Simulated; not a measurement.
# BaMn, r2SCAN: a self-consistent calculation at fixed positions

Program: an electronic-structure code (development build), plane waves with its own PAW datasets. The cell is a known structure type with other elements put in, then strained and with its atoms displaced. It was generated, and needn't be a real material.

## Input

Lengths are in Å, energies in eV and positions fractional. Keys for the starting density, mixing and convergence are left out.

```yaml
crystal:
  lattice:
    - [0.035484, 3.037259, 3.025161]
    - [2.819583, 0.101369, 2.959276]
    - [2.913997, 3.065788, 0.006955]
  atoms:
    - { symbol: Ba, position: [0.959911, 0.029166, 0.998518] }
    - { symbol: Mn, position: [0.47169, 0.50551, 0.490682] }
kpoints:
  mp_grid: { grid: [5, 6, 5], shift: [0.0, 0.0, 0.0] }
magnetization:
  spin_polarized: false
scf:
  occupations: { method: fermi_dirac }
  lower_state_search: "off"
hamiltonian:
  pseudopotentials: { kind: paw }
  xc: r2scan
basis:
  ecutwfc: 500
```

## Result

- Free energy: -9863.5577 eV per cell, -4931.7789 eV per atom (its zero depends on the PAW datasets)
- Energy extrapolated to zero smearing: -9863.4577 eV per cell
- Valence electrons: 25
- k-points at the start of the run: 76
- Spin: not polarised

Electrons near each atom are the smooth valence density's integral over a sphere (radii in Å: Ba 1.40, Mn 1.40). The spheres may overlap, only waves up to 11 Å⁻¹ are summed, and the values aren't ionic charges.

| Atom | Electrons |
|---|---|
| Ba 1 | 7.57 |
| Mn 2 | 14.34 |

Long-wave Fourier components of the smooth valence density, as its integral over the cell times exp(-iG·r), in electrons:

| h k l | d, Å | Re | Im |
|---|---|---|---|
| 1 1 1 | 3.453 | -6.79 | -1.94 |
| 0 0 1 | 3.446 | -6.99 | -0.62 |
| 1 0 0 | 3.397 | -6.98 | -0.93 |
| 0 1 0 | 3.298 | -7.10 | -0.35 |
| 1 0 1 | 2.998 | 13.4 | 3.32 |
| 1 1 0 | 2.988 | 13.7 | 1.72 |
| 0 1 1 | 2.846 | 13.0 | -0.27 |
| 2 1 1 | 2.143 | 8.77 | 3.43 |
| 1 1 2 | 2.112 | 8.88 | 2.15 |
| 0 1 -1 | 2.090 | 9.05 | -0.96 |
| 1 0 -1 | 2.083 | 8.90 | 1.20 |
| 1 2 1 | 2.040 | 8.63 | 1.19 |
| 1 -1 0 | 2.020 | 8.36 | 2.01 |
| 2 1 2 | 1.831 | -5.76 | -2.76 |

This state isn't known to be the ground state.
